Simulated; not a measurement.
# Li2Zn4P4La, r2SCAN: a self-consistent calculation at fixed positions

Program: an electronic-structure code (development build), plane waves with its own PAW datasets. The cell is a stack of two films. It was generated, and needn't be a real material.

## Input

Lengths are in Å, energies in eV and positions fractional. Keys for the starting density, mixing and convergence are left out.

```yaml
crystal:
  lattice:
    - [4.18829, 0.00105, -0.000867]
    - [2.095053, 3.63441, 0.012987]
    - [-0.003068, 0.054847, 14.887148]
  atoms:
    - { symbol: Li, position: [0.191031, 0.368963, 0.061453] }
    - { symbol: Li, position: [0.517651, 0.752904, 0.292647] }
    - { symbol: Zn, position: [0.856399, 0.103084, 0.169032] }
    - { symbol: Zn, position: [0.137586, 0.428433, 0.398624] }
    - { symbol: P, position: [0.461961, 0.804069, 0.107829] }
    - { symbol: P, position: [0.772599, 0.132089, 0.349607] }
    - { symbol: Zn, position: [0.056593, 0.584376, 0.857293] }
    - { symbol: Zn, position: [0.417055, 0.911416, 0.714737] }
    - { symbol: P, position: [0.076751, 0.583356, 0.668115] }
    - { symbol: P, position: [0.363434, 0.922238, 0.913559] }
    - { symbol: La, position: [0.756784, 0.212771, 0.544497] }
kpoints:
  mp_grid: { grid: [5, 5, 2], shift: [0.0, 0.0, 0.5] }
magnetization:
  spin_polarized: false
scf:
  occupations: { method: fermi_dirac }
  lower_state_search: "off"
hamiltonian:
  pseudopotentials: { kind: paw }
  xc: r2scan
basis:
  ecutwfc: 500
```

## Result

- Free energy: -23018.5685 eV per cell, -2092.5971 eV per atom (its zero depends on the PAW datasets)
- Energy extrapolated to zero smearing: -23018.4937 eV per cell
- Valence electrons: 85
- k-points at the start of the run: 25
- Spin: not polarised

Electrons near each atom are the smooth valence density's integral over a sphere (radii in Å: Li 1.40, Zn 1.40, P 1.39, La 1.40). The spheres may overlap, only waves up to 11 Å⁻¹ are summed, and the values aren't ionic charges.

| Atom | Electrons |
|---|---|
| Li 1 | 2.89 |
| Li 2 | 2.81 |
| Zn 3 | 11.15 |
| Zn 4 | 11.33 |
| P 5 | 4.47 |
| P 6 | 4.59 |
| Zn 7 | 11.09 |
| Zn 8 | 11.14 |
| P 9 | 4.55 |
| P 10 | 4.26 |
| La 11 | 8.22 |

Long-wave Fourier components of the smooth valence density, as its integral over the cell times exp(-iG·r), in electrons:

| h k l | d, Å | Re | Im |
|---|---|---|---|
| 0 0 1 | 14.887 | -4.37 | 2.14 |
| 0 0 2 | 7.443 | -8.47 | 2.08 |
| 0 0 3 | 4.962 | -7.01 | -8.82 |
| 0 0 4 | 3.722 | -18.4 | 9.96 |
| 0 1 0 | 3.634 | 1.33 | -1.85 |
| 1 1 0 | 3.630 | -6.83 | 3.54 |
| 1 0 0 | 3.628 | 9.90 | -5.16 |
| 0 1 1 | 3.536 | -10.6 | 6.61 |
| 1 1 1 | 3.529 | 4.44 | -13.2 |
| 1 0 -1 | 3.528 | -9.20 | 4.08 |
| 0 1 -1 | 3.524 | 18.2 | 10.3 |
| 1 1 -1 | 3.524 | -2.73 | 10.8 |
| 1 0 1 | 3.522 | 12.1 | -6.81 |
| 0 1 2 | 3.275 | -13.7 | -29.2 |

This state isn't known to be the ground state.
